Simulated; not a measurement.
# Pr4Ni2Zn9, PBE: a self-consistent calculation at fixed positions

Program: an electronic-structure code (development build), plane waves with its own PAW datasets. The cell is a crystal's, with a point defect. It was generated, and needn't be a real material.

## Input

Lengths are in Å, energies in eV and positions fractional. Keys for the starting density, mixing and convergence are left out.

```yaml
crystal:
  lattice:
    - [4.359512, -0.019474, 0.017028]
    - [2.215793, -7.606026, -0.057862]
    - [-0.034527, -0.072729, -8.4151]
  atoms:
    - { symbol: Pr, position: [0.814911, 0.39324, 0.739674] }
    - { symbol: Pr, position: [0.203814, 0.606295, 0.257706] }
    - { symbol: Pr, position: [0.975588, 0.991403, 0.009096] }
    - { symbol: Pr, position: [0.965674, 0.006639, 0.498367] }
    - { symbol: Ni, position: [0.435196, 0.093528, 0.757068] }
    - { symbol: Ni, position: [0.547926, 0.881753, 0.262794] }
    - { symbol: Zn, position: [0.187132, 0.621449, 0.889084] }
    - { symbol: Zn, position: [0.807752, 0.372196, 0.401558] }
    - { symbol: Zn, position: [0.820138, 0.373808, 0.087011] }
    - { symbol: Zn, position: [0.189749, 0.616325, 0.619157] }
    - { symbol: Zn, position: [0.645764, 0.697098, 0.490781] }
    - { symbol: Zn, position: [0.651001, 0.694693, 0.022426] }
    - { symbol: Zn, position: [0.372268, 0.305449, 0.515254] }
    - { symbol: Zn, position: [0.620529, 0.782188, 0.742217] }
    - { symbol: Zn, position: [0.3852, 0.20448, 0.242926] }
kpoints:
  mp_grid: { grid: [4, 3, 2], shift: [0.0, 0.5, 0.0] }
magnetization:
  spin_polarized: false
scf:
  occupations: { method: fermi_dirac }
  lower_state_search: "off"
hamiltonian:
  pseudopotentials: { kind: paw }
  xc: pbe
basis:
  ecutwfc: 420
```

## Result

- Free energy: -69289.2485 eV per cell, -4619.2832 eV per atom (its zero depends on the PAW datasets)
- Energy extrapolated to zero smearing: -69288.4178 eV per cell
- Valence electrons: 196
- k-points at the start of the run: 14
- Spin: not polarised

Electrons near each atom are the smooth valence density's integral over a sphere (radii in Å: Pr 1.40, Ni 1.38, Zn 1.40). The spheres may overlap, only waves up to 11 Å⁻¹ are summed, and the values aren't ionic charges.

| Atom | Electrons |
|---|---|
| Pr 1 | 10.53 |
| Pr 2 | 10.54 |
| Pr 3 | 10.40 |
| Pr 4 | 10.42 |
| Ni 5 | 17.44 |
| Ni 6 | 17.62 |
| Zn 7 | 11.56 |
| Zn 8 | 11.60 |
| Zn 9 | 11.33 |
| Zn 10 | 11.72 |
| Zn 11 | 11.75 |
| Zn 12 | 11.63 |
| Zn 13 | 11.69 |
| Zn 14 | 11.63 |
| Zn 15 | 11.31 |

Long-wave Fourier components of the smooth valence density, as its integral over the cell times exp(-iG·r), in electrons:

| h k l | d, Å | Re | Im |
|---|---|---|---|
| 0 0 1 | 8.414 | -12.6 | 0.61 |
| 0 1 0 | 7.595 | -6.44 | 12.3 |
| 0 1 1 | 5.687 | 0.54 | 7.12 |
| 0 1 -1 | 5.590 | 6.67 | 10.6 |
| 0 0 2 | 4.207 | -11.1 | -2.12 |
| 1 1 0 | 4.200 | -25.4 | -8.64 |
| 1 0 0 | 4.180 | -25.6 | 9.96 |
| 0 2 0 | 3.798 | -12.5 | -5.84 |
| 1 1 -1 | 3.763 | 12.1 | -5.87 |
| 1 0 -1 | 3.762 | 0.82 | 2.68 |
| 1 1 1 | 3.754 | -4.40 | -8.33 |
| 1 0 1 | 3.725 | 15.4 | 7.07 |
| 0 1 2 | 3.708 | -19.8 | 6.14 |
| 0 1 -2 | 3.653 | -16.5 | -0.04 |

This state isn't known to be the ground state.
